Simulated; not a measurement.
# Ru4Te8, a composed functional: a self-consistent calculation at fixed positions

Program: an electronic-structure code (development build), plane waves with its own PAW datasets. The cell is strained, with displaced atoms. It was generated, and needn't be a real material.

## Input

Lengths are in Å, energies in eV and positions fractional. Keys for the starting density, mixing and convergence are left out.

```yaml
crystal:
  lattice:
    - [6.46065, 0.214287, -0.02936]
    - [0.214287, 6.317273, 0.076785]
    - [-0.02936, 0.076785, 6.585478]
  atoms:
    - { symbol: Ru, position: [0.995977, 0.014718, 0.020641] }
    - { symbol: Ru, position: [0.505277, 0.001418, 0.51002] }
    - { symbol: Ru, position: [0.491475, 0.487279, 0.023243] }
    - { symbol: Ru, position: [0.014123, 0.49383, 0.499764] }
    - { symbol: Te, position: [0.413462, 0.362103, 0.408623] }
    - { symbol: Te, position: [0.145723, 0.616402, 0.889483] }
    - { symbol: Te, position: [0.875462, 0.115977, 0.608892] }
    - { symbol: Te, position: [0.630312, 0.860037, 0.116765] }
    - { symbol: Te, position: [0.628261, 0.59803, 0.619149] }
    - { symbol: Te, position: [0.862025, 0.400578, 0.13111] }
    - { symbol: Te, position: [0.127566, 0.877867, 0.37307] }
    - { symbol: Te, position: [0.373615, 0.133749, 0.896671] }
kpoints:
  mp_grid: { grid: [3, 3, 3], shift: [0.0, 0.0, 0.0] }
magnetization:
  spin_polarized: false
scf:
  occupations: { method: fermi_dirac }
  lower_state_search: "off"
hamiltonian:
  pseudopotentials: { kind: paw }
  xc: { exchange: r2scan, correlation: pbe }
basis:
  ecutwfc: 500
```

## Result

- Free energy: -79518.3431 eV per cell, -6626.5286 eV per atom (its zero depends on the PAW datasets)
- Energy extrapolated to zero smearing: -79518.3391 eV per cell
- Valence electrons: 192
- k-points at the start of the run: 14
- Spin: not polarised

Electrons near each atom are the smooth valence density's integral over a sphere (radii in Å: Ru 1.40, Te 1.40). The spheres may overlap, only waves up to 11 Å⁻¹ are summed, and the values aren't ionic charges.

| Atom | Electrons |
|---|---|
| Ru 1 | 15.18 |
| Ru 2 | 15.31 |
| Ru 3 | 15.44 |
| Ru 4 | 15.15 |
| Te 5 | 14.41 |
| Te 6 | 14.22 |
| Te 7 | 14.22 |
| Te 8 | 14.20 |
| Te 9 | 14.29 |
| Te 10 | 14.26 |
| Te 11 | 14.23 |
| Te 12 | 14.22 |

Long-wave Fourier components of the smooth valence density, as its integral over the cell times exp(-iG·r), in electrons:

| h k l | d, Å | Re | Im |
|---|---|---|---|
| 0 0 1 | 6.584 | -1.05 | -4.54 |
| 1 0 0 | 6.449 | -3.74 | 1.25 |
| 0 1 0 | 6.305 | -3.41 | -3.80 |
| 1 1 0 | 4.668 | 3.68 | 2.11 |
| 1 0 -1 | 4.631 | -2.59 | -0.87 |
| 0 1 1 | 4.610 | 1.70 | 1.78 |
| 1 0 1 | 4.584 | 3.49 | -4.74 |
| 0 1 -1 | 4.500 | -3.06 | 3.43 |
| 1 -1 0 | 4.364 | 2.72 | -3.79 |
| 1 1 1 | 3.827 | 6.88 | -3.51 |
| 1 1 -1 | 3.789 | 13.0 | 1.98 |
| 1 -1 -1 | 3.678 | 18.5 | 3.39 |
| 1 -1 1 | 3.599 | 9.63 | 0.67 |
| 0 0 2 | 3.292 | 52.6 | -8.16 |

This state isn't known to be the ground state.
